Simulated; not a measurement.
# PrKS2Ag2Al4, PBE: a self-consistent calculation at fixed positions

Program: an electronic-structure code (development build), plane waves with its own PAW datasets. The cell is a stack of two films. It was generated, and needn't be a real material.

## Input

Lengths are in Å, energies in eV and positions fractional. Keys for the starting density, mixing and convergence are left out.

```yaml
crystal:
  lattice:
    - [4.488136, 0.094947, 0.029394]
    - [2.326294, 4.045419, 0.062397]
    - [0.074625, 0.139833, 11.413374]
  atoms:
    - { symbol: Pr, position: [0.75757, 0.3051, 0.188859] }
    - { symbol: K, position: [0.072069, 0.65824, 0.458083] }
    - { symbol: S, position: [0.416501, 0.971257, 0.30025] }
    - { symbol: S, position: [0.097737, 0.647027, 0.075134] }
    - { symbol: Ag, position: [0.84234, 0.477563, 0.662766] }
    - { symbol: Ag, position: [0.190897, 0.819334, 0.761662] }
    - { symbol: Al, position: [0.685423, 0.320691, 0.908165] }
    - { symbol: Al, position: [0.536427, 0.14352, 0.715581] }
    - { symbol: Al, position: [0.668591, 0.815269, 0.909813] }
    - { symbol: Al, position: [0.195318, 0.315096, 0.90982] }
kpoints:
  mp_grid: { grid: [5, 5, 2], shift: [0.0, 0.0, 0.5] }
magnetization:
  spin_polarized: false
scf:
  occupations: { method: fermi_dirac }
  lower_state_search: "off"
hamiltonian:
  pseudopotentials: { kind: paw }
  xc: pbe
basis:
  ecutwfc: 420
```

## Result

- Free energy: -27608.3093 eV per cell, -2760.8309 eV per atom (its zero depends on the PAW datasets)
- Energy extrapolated to zero smearing: -27608.0335 eV per cell
- Valence electrons: 84
- k-points at the start of the run: 25
- Spin: not polarised

Electrons near each atom are the smooth valence density's integral over a sphere (radii in Å: Pr 1.40, K 1.40, S 1.32, Ag 1.40, Al 1.40). The spheres may overlap, only waves up to 11 Å⁻¹ are summed, and the values aren't ionic charges.

| Atom | Electrons |
|---|---|
| Pr 1 | 10.38 |
| K 2 | 7.89 |
| S 3 | 5.33 |
| S 4 | 5.44 |
| Ag 5 | 18.18 |
| Ag 6 | 18.31 |
| Al 7 | 2.81 |
| Al 8 | 2.36 |
| Al 9 | 2.81 |
| Al 10 | 2.96 |

Long-wave Fourier components of the smooth valence density, as its integral over the cell times exp(-iG·r), in electrons:

| h k l | d, Å | Re | Im |
|---|---|---|---|
| 0 0 1 | 11.410 | -2.37 | 19.6 |
| 0 0 2 | 5.705 | -25.5 | -12.2 |
| 0 1 0 | 3.994 | -12.7 | 11.0 |
| 1 1 0 | 3.982 | 10.0 | -9.01 |
| 1 0 0 | 3.843 | 17.2 | 0.55 |
| 0 0 3 | 3.803 | 4.02 | -13.3 |
| 0 1 1 | 3.798 | -6.59 | -8.96 |
| 1 1 1 | 3.787 | 17.1 | 8.45 |
| 0 1 -1 | 3.743 | 19.6 | 1.27 |
| 1 1 -1 | 3.733 | -2.08 | -1.25 |
| 1 0 -1 | 3.643 | -11.1 | -13.1 |
| 1 0 1 | 3.641 | 0.12 | 7.97 |
| 0 1 2 | 3.309 | -12.5 | 13.9 |
| 1 1 2 | 3.301 | -24.7 | 16.2 |

This state isn't known to be the ground state.
